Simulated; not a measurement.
# Pb4AsO6Cl4, a composed functional: a self-consistent calculation at fixed positions

Program: an electronic-structure code (development build), plane waves with its own PAW datasets. The cell is a crystal's, with a point defect. It was generated, and needn't be a real material.

## Input

Lengths are in Å, energies in eV and positions fractional. Keys for the starting density, mixing and convergence are left out.

```yaml
crystal:
  lattice:
    - [6.559236, 0.112943, 0.02275]
    - [0.09735, 5.601621, -0.013935]
    - [-0.081536, -0.025409, 9.196081]
  atoms:
    - { symbol: Pb, position: [0.296485, 0.252979, 0.464808] }
    - { symbol: Pb, position: [0.725382, 0.766539, 0.558751] }
    - { symbol: Pb, position: [0.524998, 0.270707, 0.847984] }
    - { symbol: Pb, position: [0.468205, 0.791981, 0.166692] }
    - { symbol: As, position: [0.77596, 0.221705, 0.312037] }
    - { symbol: O, position: [0.739458, 0.248781, 0.112633] }
    - { symbol: O, position: [0.253259, 0.73665, 0.865107] }
    - { symbol: O, position: [0.591504, 0.038728, 0.33617] }
    - { symbol: O, position: [0.41545, 0.487072, 0.663451] }
    - { symbol: O, position: [0.413575, 0.983867, 0.640929] }
    - { symbol: O, position: [0.566111, 0.449155, 0.362359] }
    - { symbol: Cl, position: [0.240114, 0.261047, 0.098946] }
    - { symbol: Cl, position: [0.758885, 0.727835, 0.915356] }
    - { symbol: Cl, position: [0.885825, 0.285638, 0.672208] }
    - { symbol: Cl, position: [0.12445, 0.761973, 0.35658] }
kpoints:
  mp_grid: { grid: [3, 3, 2], shift: [0.5, 0.5, 0.0] }
magnetization:
  spin_polarized: false
scf:
  occupations: { method: fermi_dirac }
  lower_state_search: "off"
hamiltonian:
  pseudopotentials: { kind: paw }
  xc: { exchange: r2scan, correlation: pbesol }
total_charge: 2
basis:
  ecutwfc: 500
```

## Result

- Free energy: -60376.0606 eV per cell, -4025.0707 eV per atom (its zero depends on the PAW datasets)
- Energy extrapolated to zero smearing: -60375.7858 eV per cell
- Valence electrons: 133
- k-points at the start of the run: 10
- Spin: not polarised

Electrons near each atom are the smooth valence density's integral over a sphere (radii in Å: Pb 1.40, As 1.40, O 0.95, Cl 1.28). The spheres may overlap, only waves up to 11 Å⁻¹ are summed, and the values aren't ionic charges.

| Atom | Electrons |
|---|---|
| Pb 1 | 11.65 |
| Pb 2 | 11.61 |
| Pb 3 | 11.60 |
| Pb 4 | 11.65 |
| As 5 | 15.18 |
| O 6 | 5.47 |
| O 7 | 5.08 |
| O 8 | 5.89 |
| O 9 | 5.40 |
| O 10 | 5.37 |
| O 11 | 5.60 |
| Cl 12 | 6.01 |
| Cl 13 | 5.99 |
| Cl 14 | 6.08 |
| Cl 15 | 6.10 |

Long-wave Fourier components of the smooth valence density, as its integral over the cell times exp(-iG·r), in electrons:

| h k l | d, Å | Re | Im |
|---|---|---|---|
| 0 0 1 | 9.196 | -17.3 | -11.0 |
| 1 0 0 | 6.556 | -36.6 | 12.3 |
| 0 1 0 | 5.599 | 2.30 | -15.9 |
| 1 0 -1 | 5.352 | -6.89 | -2.37 |
| 1 0 1 | 5.325 | 5.41 | -3.27 |
| 0 1 -1 | 4.793 | 5.10 | 12.4 |
| 0 1 1 | 4.771 | -9.01 | -3.34 |
| 0 0 2 | 4.598 | -6.91 | 7.02 |
| 1 1 0 | 4.332 | 3.19 | 4.58 |
| 1 -1 0 | 4.187 | -5.86 | 0.07 |
| 1 1 -1 | 3.931 | 14.2 | 6.92 |
| 1 1 1 | 3.908 | 3.78 | -12.6 |
| 1 -1 1 | 3.811 | 0.08 | 14.1 |
| 1 -1 -1 | 3.810 | -20.3 | -14.1 |

This state isn't known to be the ground state.
